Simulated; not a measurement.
# Ca4Se4, revPBE0: a self-consistent calculation at fixed positions

Program: an electronic-structure code (development build), plane waves with its own PAW datasets. The cell is strained, with displaced atoms. It was generated, and needn't be a real material.

## Input

Lengths are in Å, energies in eV and positions fractional. Keys for the starting density, mixing and convergence are left out.

```yaml
crystal:
  lattice:
    - [-6.148902, -0.105615, -0.103807]
    - [0.103807, -0.051881, 6.087194]
    - [3.231969, 6.012346, 3.043619]
  atoms:
    - { symbol: Ca, position: [0.024669, 0.985621, 0.020995] }
    - { symbol: Ca, position: [0.528584, 0.479329, 0.020574] }
    - { symbol: Ca, position: [0.750081, 0.754542, 0.513976] }
    - { symbol: Ca, position: [0.228162, 0.28998, 0.474941] }
    - { symbol: Se, position: [0.75235, 0.256761, 0.474462] }
    - { symbol: Se, position: [0.257753, 0.744072, 0.515704] }
    - { symbol: Se, position: [0.989343, 0.487321, 0.020322] }
    - { symbol: Se, position: [0.535738, 0.00724, 0.027044] }
kpoints:
  mp_grid: { grid: [2, 2, 2], shift: [0, 0, 0] }
magnetization:
  spin_polarized: false
scf:
  occupations: { method: fermi_dirac }
hamiltonian:
  pseudopotentials: { kind: paw }
  xc: revpbe0
basis:
  ecutwfc: 420
```

## Result

The hybrid ran on the mesh above. Its free energy and density were then corrected to a 4×4×3 mesh, by adding the change that a revPBE run showed between the two meshes.

- Free energy: -29192.3672 eV per cell, -3649.0459 eV per atom (its zero depends on the PAW datasets)
- Valence electrons: 104
- k-points at the start of the run: 8
- Spin: not polarised

Electrons near each atom are the smooth valence density's integral over a sphere (radii in Å: Ca 1.40, Se 1.40). The spheres may overlap, only waves up to 11 Å⁻¹ are summed, and the values aren't ionic charges.

| Atom | Electrons |
|---|---|
| Ca 1 | 8.30 |
| Ca 2 | 8.41 |
| Ca 3 | 8.33 |
| Ca 4 | 8.37 |
| Se 5 | 15.14 |
| Se 6 | 15.12 |
| Se 7 | 15.17 |
| Se 8 | 15.10 |

Long-wave Fourier components of the smooth valence density, as its integral over the cell times exp(-iG·r), in electrons:

| h k l | d, Å | Re | Im |
|---|---|---|---|
| 0 0 1 | 5.982 | -0.08 | -7.95 |
| 1 0 -1 | 5.545 | -2.67 | 4.03 |
| 0 1 0 | 5.463 | -2.83 | -1.86 |
| 1 0 0 | 5.388 | 0.90 | 4.42 |
| 0 1 1 | 5.384 | -3.05 | -2.75 |
| 1 -1 -1 | 4.399 | 0.05 | -7.65 |
| 1 1 0 | 4.250 | 0.62 | 0.89 |
| 1 -1 -2 | 3.565 | -22.4 | -1.16 |
| 1 1 -1 | 3.527 | -22.7 | -0.91 |
| 1 -1 0 | 3.524 | -23.9 | 2.13 |
| 1 1 1 | 3.406 | -21.8 | 2.16 |
| 1 0 -2 | 3.400 | 2.93 | 2.05 |
| 0 1 -1 | 3.363 | 6.97 | -1.81 |
| 0 1 2 | 3.308 | 5.92 | -2.41 |

This state isn't known to be the ground state.
